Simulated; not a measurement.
# Ba2Gd2Cd2Ru6, a composed functional: a self-consistent calculation at fixed positions

Program: an electronic-structure code (development build), plane waves with its own PAW datasets. The cell is a known structure type with other elements put in, at an estimated volume. It was generated, and needn't be a real material.

## Input

Lengths are in Å, energies in eV and positions fractional. Keys for the starting density, mixing and convergence are left out.

```yaml
crystal:
  lattice:
    - [3.946972, 0.0, 0.0]
    - [1.973486, -6.553366, 0.0]
    - [0.0, 0.0, -10.065019]
  atoms:
    - { symbol: Ba, position: [0.74636, 0.50728, 0.75] }
    - { symbol: Ba, position: [0.25364, 0.49272, 0.25] }
    - { symbol: Gd, position: [0.0, 0.0, 0.0] }
    - { symbol: Gd, position: [0.0, 0.0, 0.5] }
    - { symbol: Cd, position: [0.46756, 0.06488, 0.75] }
    - { symbol: Cd, position: [0.53244, 0.93512, 0.25] }
    - { symbol: Ru, position: [0.36362, 0.27276, 0.93771] }
    - { symbol: Ru, position: [0.63638, 0.72724, 0.43771] }
    - { symbol: Ru, position: [0.63638, 0.72724, 0.06229] }
    - { symbol: Ru, position: [0.36362, 0.27276, 0.56229] }
    - { symbol: Ru, position: [0.06933, 0.86134, 0.75] }
    - { symbol: Ru, position: [0.93067, 0.13866, 0.25] }
kpoints:
  mp_grid: { grid: [5, 3, 2], shift: [0.5, 0.0, 0.5] }
magnetization:
  spin_polarized: false
scf:
  occupations: { method: gaussian, width: 0.0196 }
  lower_state_search: standard
hamiltonian:
  pseudopotentials: { kind: paw }
  xc: { exchange: r2scan, correlation: pbe }
basis:
  ecutwfc: 500
```

## Result

- Free energy: -82461.6483 eV per cell, -6871.8040 eV per atom (its zero depends on the PAW datasets)
- Energy extrapolated to zero smearing: -82461.6456 eV per cell
- Valence electrons: 192
- k-points at the start of the run: 8
- Spin: not polarised

Electrons near each atom are the smooth valence density's integral over a sphere (radii in Å: Ba 1.40, Gd 1.40, Cd 1.40, Ru 1.40). The spheres may overlap, only waves up to 11 Å⁻¹ are summed, and the values aren't ionic charges.

| Atom | Electrons |
|---|---|
| Ba 1 | 7.50 |
| Ba 2 | 7.50 |
| Gd 3 | 16.22 |
| Gd 4 | 16.22 |
| Cd 5 | 19.62 |
| Cd 6 | 19.62 |
| Ru 7 | 15.20 |
| Ru 8 | 15.20 |
| Ru 9 | 15.20 |
| Ru 10 | 15.20 |
| Ru 11 | 15.43 |
| Ru 12 | 15.43 |

Long-wave Fourier components of the smooth valence density, as its integral over the cell times exp(-iG·r), in electrons:

| h k l | d, Å | Re | Im |
|---|---|---|---|
| 0 1 0 | 6.553 | 59.8 | 0.00 |
| 0 1 1 | 5.492 | 13.0 | 0.00 |
| 0 1 -1 | 5.492 | -13.0 | 0.00 |
| 0 0 2 | 5.032 | -7.24 | 0.00 |
| 0 1 2 | 3.991 | -12.9 | 0.00 |
| 0 1 -2 | 3.991 | -12.9 | 0.00 |
| 1 0 0 | 3.779 | -14.5 | 0.00 |
| 1 1 0 | 3.779 | -14.6 | 0.00 |
| 1 0 1 | 3.538 | 19.3 | 0.00 |
| 1 0 -1 | 3.538 | -19.3 | 0.00 |
| 1 1 1 | 3.538 | -19.3 | 0.00 |
| 1 1 -1 | 3.538 | 19.3 | 0.00 |
| 0 2 0 | 3.277 | 6.08 | 0.00 |
| 0 2 1 | 3.116 | -3.51 | 0.00 |

This state isn't known to be the ground state.
